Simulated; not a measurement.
# I2H2O2, r2SCAN: a self-consistent calculation at fixed positions

Program: an electronic-structure code (development build), plane waves with its own PAW datasets. The cell is a known structure type with other elements put in, at an estimated volume, with no exact symmetry. It was generated, and needn't be a real material.

## Input

Lengths are in Å, energies in eV and positions fractional. Keys for the starting density, mixing and convergence are left out.

```yaml
crystal:
  lattice:
    - [3.60364017, 0.00892526, 0.03045991]
    - [0.00892526, 3.58597537, -0.03862444]
    - [0.06989646, -0.08863121, 8.2548242]
  atoms:
    - { symbol: I, position: [0.212097, 0.206374, 0.63554] }
    - { symbol: I, position: [0.757192, 0.725123, 0.33373] }
    - { symbol: H, position: [0.259718, 0.287132, 0.237278] }
    - { symbol: H, position: [0.796109, 0.735236, 0.782907] }
    - { symbol: O, position: [0.792333, 0.267787, 0.973087] }
    - { symbol: O, position: [0.283295, 0.733027, 0.007696] }
kpoints:
  mp_grid: { grid: [5, 5, 2], shift: [0.5, 0.0, 0.5] }
magnetization:
  spin_polarized: false
scf:
  occupations: { method: fermi_dirac }
  lower_state_search: "off"
hamiltonian:
  pseudopotentials: { kind: paw }
  xc: r2scan
basis:
  ecutwfc: 500
```

## Result

- Free energy: -16208.9969 eV per cell, -2701.4995 eV per atom (its zero depends on the PAW datasets)
- Energy extrapolated to zero smearing: -16208.8834 eV per cell
- Valence electrons: 48
- k-points at the start of the run: 25
- Spin: not polarised

Electrons near each atom are the smooth valence density's integral over a sphere (radii in Å: I 1.40, H 0.66, O 0.95). The spheres may overlap, only waves up to 11 Å⁻¹ are summed, and the values aren't ionic charges.

| Atom | Electrons |
|---|---|
| I 1 | 14.89 |
| I 2 | 14.87 |
| H 3 | 0.38 |
| H 4 | 0.34 |
| O 5 | 5.11 |
| O 6 | 5.11 |

Long-wave Fourier components of the smooth valence density, as its integral over the cell times exp(-iG·r), in electrons:

| h k l | d, Å | Re | Im |
|---|---|---|---|
| 0 0 1 | 8.252 | -6.32 | -1.08 |
| 0 0 2 | 4.126 | 0.76 | -0.19 |
| 1 0 0 | 3.603 | 3.65 | 0.18 |
| 0 1 0 | 3.585 | 0.08 | 0.24 |
| 1 0 1 | 3.323 | 13.6 | 3.38 |
| 0 1 -1 | 3.315 | -19.1 | -2.09 |
| 1 0 -1 | 3.282 | -16.8 | -0.52 |
| 0 1 1 | 3.263 | 14.8 | 5.30 |
| 0 0 3 | 2.751 | 24.0 | 6.52 |
| 1 0 2 | 2.737 | -19.2 | -4.90 |
| 0 1 -2 | 2.736 | 15.0 | 0.78 |
| 1 0 -2 | 2.692 | 18.0 | -2.17 |
| 0 1 2 | 2.678 | -15.3 | -6.82 |
| 1 1 0 | 2.548 | -9.53 | -6.71 |

This state isn't known to be the ground state.
